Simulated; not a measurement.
# Te6Ga6, a composed functional: a self-consistent calculation at fixed positions

Program: an electronic-structure code (development build), plane waves with its own PAW datasets. The cell matches entry 2107252 of the Crystallography Open Database, at 1.026 times its volume per atom.

## Input

Lengths are in Å, energies in eV and positions fractional. Keys for the starting density, mixing and convergence are left out.

```yaml
crystal:
  lattice:
    - [0.0, 4.112754, 0.0]
    - [8.778315, -2.056377, 0.0]
    - [-2.630821, 0.0, -10.216094]
  atoms:
    - { symbol: Te, position: [0.45971, 0.91942, 0.17264] }
    - { symbol: Te, position: [0.54029, 0.08058, 0.82736] }
    - { symbol: Te, position: [0.15659, 0.31318, 0.55126] }
    - { symbol: Te, position: [0.84341, 0.68682, 0.44874] }
    - { symbol: Ga, position: [0.75885, 0.5177, 0.1994] }
    - { symbol: Ga, position: [0.24115, 0.4823, 0.8006] }
    - { symbol: Ga, position: [0.43676, 0.87352, 0.4173] }
    - { symbol: Ga, position: [0.56324, 0.12648, 0.5827] }
    - { symbol: Te, position: [0.15828, 0.31656, 0.17774] }
    - { symbol: Te, position: [0.84172, 0.68344, 0.82226] }
    - { symbol: Ga, position: [0.86261, 0.72522, 0.0809] }
    - { symbol: Ga, position: [0.13739, 0.27478, 0.9191] }
kpoints:
  mp_grid: { grid: [5, 2, 2], shift: [0.5, 0.5, 0.5] }
magnetization:
  spin_polarized: false
scf:
  occupations: { method: methfessel_paxton, width: 0.0228 }
  lower_state_search: "off"
hamiltonian:
  pseudopotentials: { kind: paw }
  xc: { exchange: r2scan, correlation: pbe }
basis:
  ecutwfc: 500
```

## Result

- Free energy: -64710.0023 eV per cell, -5392.5002 eV per atom (its zero depends on the PAW datasets)
- Energy extrapolated to zero smearing: -64710.0023 eV per cell
- Valence electrons: 174
- k-points at the start of the run: 10
- Spin: not polarised

Electrons near each atom are the smooth valence density's integral over a sphere (radii in Å: Te 1.40, Ga 1.40). The spheres may overlap, only waves up to 11 Å⁻¹ are summed, and the values aren't ionic charges.

| Atom | Electrons |
|---|---|
| Te 1 | 14.14 |
| Te 2 | 14.14 |
| Te 3 | 14.16 |
| Te 4 | 14.16 |
| Ga 5 | 12.01 |
| Ga 6 | 12.01 |
| Ga 7 | 11.98 |
| Ga 8 | 11.98 |
| Te 9 | 14.15 |
| Te 10 | 14.15 |
| Ga 11 | 12.02 |
| Ga 12 | 12.02 |

Long-wave Fourier components of the smooth valence density, as its integral over the cell times exp(-iG·r), in electrons:

| h k l | d, Å | Re | Im |
|---|---|---|---|
| 0 0 1 | 10.216 | 6.63 | 0.00 |
| 0 1 0 | 8.501 | -8.56 | 0.00 |
| 0 1 -1 | 7.521 | -27.9 | 0.00 |
| 0 1 1 | 5.856 | 10.9 | 0.00 |
| 0 0 2 | 5.108 | -4.74 | 0.00 |
| 0 1 -2 | 4.958 | 25.5 | 0.00 |
| 0 2 -1 | 4.326 | -27.4 | 0.00 |
| 0 2 0 | 4.250 | -19.9 | 0.00 |
| 1 0 0 | 3.998 | -1.47 | 0.00 |
| 1 -1 0 | 3.998 | -1.47 | 0.00 |
| 0 1 2 | 3.964 | -4.58 | 0.00 |
| 1 0 -1 | 3.799 | 4.65 | 0.00 |
| 1 -1 1 | 3.799 | 4.65 | 0.00 |
| 0 2 -2 | 3.761 | -48.6 | 0.00 |

This state isn't known to be the ground state.
